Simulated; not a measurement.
# Nd4Au2P4O2, PBE: a self-consistent calculation at fixed positions

Program: an electronic-structure code (development build), plane waves with its own PAW datasets. The cell matches entry 4333897 of the Crystallography Open Database, at 1.010 times its volume per atom.

## Input

Lengths are in Å, energies in eV and positions fractional. Keys for the starting density, mixing and convergence are left out.

```yaml
crystal:
  lattice:
    - [0.0, 4.22172, 0.0]
    - [7.532939, -2.11086, 0.0]
    - [-0.999891, 2.11086, -7.483705]
  atoms:
    - { symbol: Nd, position: [0.13227, 0.95199, 0.68745] }
    - { symbol: Nd, position: [0.86773, 0.04801, 0.31255] }
    - { symbol: Nd, position: [0.17372, 0.61602, 0.26858] }
    - { symbol: Nd, position: [0.82628, 0.38398, 0.73142] }
    - { symbol: Au, position: [0.41175, 0.6975, 0.874] }
    - { symbol: Au, position: [0.58825, 0.3025, 0.126] }
    - { symbol: P, position: [0.1488, 0.2684, 0.9708] }
    - { symbol: P, position: [0.8512, 0.7316, 0.0292] }
    - { symbol: P, position: [0.5492, 0.6454, 0.547] }
    - { symbol: P, position: [0.4508, 0.3546, 0.453] }
    - { symbol: O, position: [0.28, 0.929, 0.369] }
    - { symbol: O, position: [0.72, 0.071, 0.631] }
kpoints:
  mp_grid: { grid: [5, 3, 3], shift: [0.0, 0.0, 0.0] }
magnetization:
  spin_polarized: false
scf:
  occupations: { method: fermi_dirac }
  lower_state_search: "off"
hamiltonian:
  pseudopotentials: { kind: paw }
  xc: pbe
basis:
  ecutwfc: 420
```

## Result

- Free energy: -59789.1998 eV per cell, -4982.4333 eV per atom (its zero depends on the PAW datasets)
- Energy extrapolated to zero smearing: -59788.0257 eV per cell
- Valence electrons: 126
- k-points at the start of the run: 23
- Spin: not polarised

Electrons near each atom are the smooth valence density's integral over a sphere (radii in Å: Nd 1.40, Au 1.40, P 1.39, O 0.95). The spheres may overlap, only waves up to 11 Å⁻¹ are summed, and the values aren't ionic charges.

| Atom | Electrons |
|---|---|
| Nd 1 | 11.54 |
| Nd 2 | 11.54 |
| Nd 3 | 11.55 |
| Nd 4 | 11.55 |
| Au 5 | 18.07 |
| Au 6 | 18.07 |
| P 7 | 4.69 |
| P 8 | 4.69 |
| P 9 | 4.71 |
| P 10 | 4.71 |
| O 11 | 5.65 |
| O 12 | 5.65 |

Long-wave Fourier components of the smooth valence density, as its integral over the cell times exp(-iG·r), in electrons:

| h k l | d, Å | Re | Im |
|---|---|---|---|
| 0 0 1 | 7.484 | 4.92 | 0.00 |
| 0 1 0 | 7.467 | -2.08 | 0.00 |
| 0 1 -1 | 5.675 | -6.43 | 0.00 |
| 0 1 1 | 4.967 | -26.3 | 0.00 |
| 1 0 0 | 3.957 | -8.24 | 0.00 |
| 1 -1 1 | 3.957 | -8.24 | 0.00 |
| 1 0 1 | 3.885 | -12.5 | 0.00 |
| 1 -1 0 | 3.885 | -12.5 | 0.00 |
| 0 0 2 | 3.742 | -19.6 | 0.00 |
| 0 2 0 | 3.733 | -6.38 | 0.00 |
| 0 1 -2 | 3.538 | 21.8 | 0.00 |
| 0 2 -1 | 3.533 | -22.0 | 0.00 |
| 1 0 -1 | 3.207 | -11.9 | 0.00 |
| 1 -1 2 | 3.207 | -11.9 | 0.00 |

This state isn't known to be the ground state.
